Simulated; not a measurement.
# As2PrGd2, a composed functional +U: a self-consistent calculation at fixed positions

Program: an electronic-structure code (development build), plane waves with its own PAW datasets. The cell is a known structure type with other elements put in, at an estimated volume. It was generated, and needn't be a real material.

## Input

Lengths are in Å, energies in eV and positions fractional. Keys for the starting density, mixing and convergence are left out.

```yaml
crystal:
  lattice:
    - [4.577038, 0.0, 0.0]
    - [-2.288519, 3.963833, 0.0]
    - [0.0, 0.0, 7.709042]
  atoms:
    - { symbol: As, position: [0.3333, 0.6667, 0.2583] }
    - { symbol: As, position: [0.6667, 0.3333, 0.7417] }
    - { symbol: Pr, position: [0.0, 0.0, 0.0] }
    - { symbol: Gd, position: [0.3333, 0.6667, 0.6303] }
    - { symbol: Gd, position: [0.6667, 0.3333, 0.3697] }
kpoints:
  mp_grid: { grid: [5, 5, 3], shift: [0.0, 0.0, 0.5] }
magnetization:
  spin_polarized: false
scf:
  occupations: { method: fermi_dirac }
hamiltonian:
  pseudopotentials: { kind: paw }
  xc: { exchange: r2scan, correlation: pbe }
  hubbard:
    projectors: all-electron-ortho-atomic
    sites: [{ species: As, l: p, u_eff: 5.72 }]
basis:
  ecutwfc: 500
```

## Result

- Free energy: -35347.4195 eV per cell, -7069.4839 eV per atom (its zero depends on the PAW datasets)
- Energy extrapolated to zero smearing: -35347.1390 eV per cell
- Valence electrons: 79
- k-points at the start of the run: 38 (the crystal's symmetry wasn't imposed)
- Spin: not polarised

Electrons near each atom are the smooth valence density's integral over a sphere (radii in Å: As 1.40, Pr 1.40, Gd 1.40). The spheres may overlap, only waves up to 11 Å⁻¹ are summed, and the values aren't ionic charges.

| Atom | Electrons |
|---|---|
| As 1 | 14.47 |
| As 2 | 14.47 |
| Pr 3 | 10.26 |
| Gd 4 | 15.96 |
| Gd 5 | 15.96 |

Eigenvalues of the Hubbard occupation matrices (for one spin):

- As 1 4p: 0.70 0.70 0.70
- As 2 4p: 0.70 0.70 0.70

Long-wave Fourier components of the smooth valence density, as its integral over the cell times exp(-iG·r), in electrons:

| h k l | d, Å | Re | Im |
|---|---|---|---|
| 0 0 1 | 7.709 | -12.6 | 0.00 |
| 0 1 0 | 3.964 | -17.1 | 0.00 |
| 1 0 0 | 3.964 | -17.1 | 0.00 |
| 1 -1 0 | 3.964 | -17.1 | 0.00 |
| 0 0 2 | 3.854 | -17.8 | 0.00 |
| 0 1 1 | 3.525 | 20.0 | 0.00 |
| 0 1 -1 | 3.525 | 11.0 | 0.00 |
| 1 0 1 | 3.525 | 11.0 | 0.00 |
| 1 0 -1 | 3.525 | 20.0 | 0.00 |
| 1 -1 1 | 3.525 | 20.0 | 0.00 |
| 1 -1 -1 | 3.525 | 11.1 | 0.00 |
| 0 1 2 | 2.763 | 30.4 | 0.00 |
| 0 1 -2 | 2.763 | -0.14 | 0.00 |
| 1 0 2 | 2.763 | -0.14 | 0.00 |

This state isn't known to be the ground state.
